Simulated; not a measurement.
# Ba2Rh2F8, PBE: a self-consistent calculation at fixed positions

Program: an electronic-structure code (development build), plane waves with its own PAW datasets. The cell is a known structure type with other elements put in, then strained and with its atoms displaced. It was generated, and needn't be a real material.

## Input

Lengths are in Å, energies in eV and positions fractional. Keys for the starting density, mixing and convergence are left out.

```yaml
crystal:
  lattice:
    - [4.188001, 0.095854, 0.074287]
    - [1.927003, -7.227611, 0.167129]
    - [-0.103735, 0.104186, -5.917264]
  atoms:
    - { symbol: Ba, position: [0.179854, 0.699873, 0.234162] }
    - { symbol: Ba, position: [0.85376, 0.288302, 0.752758] }
    - { symbol: Rh, position: [0.406479, 0.16654, 0.270861] }
    - { symbol: Rh, position: [0.582192, 0.816657, 0.780817] }
    - { symbol: F, position: [0.262974, 0.396767, 0.481131] }
    - { symbol: F, position: [0.691756, 0.612157, 0.980737] }
    - { symbol: F, position: [0.323662, 0.346713, 0.018216] }
    - { symbol: F, position: [0.685067, 0.656146, 0.496086] }
    - { symbol: F, position: [0.541513, 0.94745, 0.088407] }
    - { symbol: F, position: [0.453453, 0.052777, 0.58915] }
    - { symbol: F, position: [0.911849, 0.156594, 0.280399] }
    - { symbol: F, position: [0.038993, 0.839381, 0.79083] }
kpoints:
  mp_grid: { grid: [5, 3, 3], shift: [0.0, 0.0, 0.0] }
magnetization:
  spin_polarized: false
scf:
  occupations: { method: fermi_dirac }
  lower_state_search: "off"
hamiltonian:
  pseudopotentials: { kind: paw }
  xc: pbe
basis:
  ecutwfc: 420
```

## Result

- Free energy: -31177.8459 eV per cell, -2598.1538 eV per atom (its zero depends on the PAW datasets)
- Energy extrapolated to zero smearing: -31177.7535 eV per cell
- Valence electrons: 110
- k-points at the start of the run: 23
- Spin: not polarised

Electrons near each atom are the smooth valence density's integral over a sphere (radii in Å: Ba 1.40, Rh 1.40, F 0.96). The spheres may overlap, only waves up to 11 Å⁻¹ are summed, and the values aren't ionic charges.

| Atom | Electrons |
|---|---|
| Ba 1 | 7.36 |
| Ba 2 | 7.33 |
| Rh 3 | 16.56 |
| Rh 4 | 16.60 |
| F 5 | 6.72 |
| F 6 | 6.77 |
| F 7 | 6.73 |
| F 8 | 6.73 |
| F 9 | 6.79 |
| F 10 | 6.72 |
| F 11 | 6.71 |
| F 12 | 6.73 |

Long-wave Fourier components of the smooth valence density, as its integral over the cell times exp(-iG·r), in electrons:

| h k l | d, Å | Re | Im |
|---|---|---|---|
| 0 1 0 | 7.266 | 11.6 | 1.02 |
| 0 0 1 | 5.912 | 2.08 | -1.11 |
| 0 1 -1 | 4.670 | 22.6 | 8.30 |
| 0 1 1 | 4.505 | -21.8 | 7.14 |
| 1 0 0 | 4.070 | -25.0 | -0.11 |
| 1 1 0 | 3.970 | -28.5 | -1.28 |
| 0 2 0 | 3.633 | -19.4 | -2.31 |
| 1 0 -1 | 3.393 | 13.0 | 2.81 |
| 1 1 -1 | 3.366 | -11.5 | -1.31 |
| 1 0 1 | 3.314 | -16.4 | 5.08 |
| 1 -1 0 | 3.242 | 7.01 | 2.47 |
| 1 1 1 | 3.230 | 13.9 | -1.03 |
| 0 2 -1 | 3.147 | 24.4 | 12.5 |
| 1 2 0 | 3.095 | 5.84 | 0.61 |

This state isn't known to be the ground state.
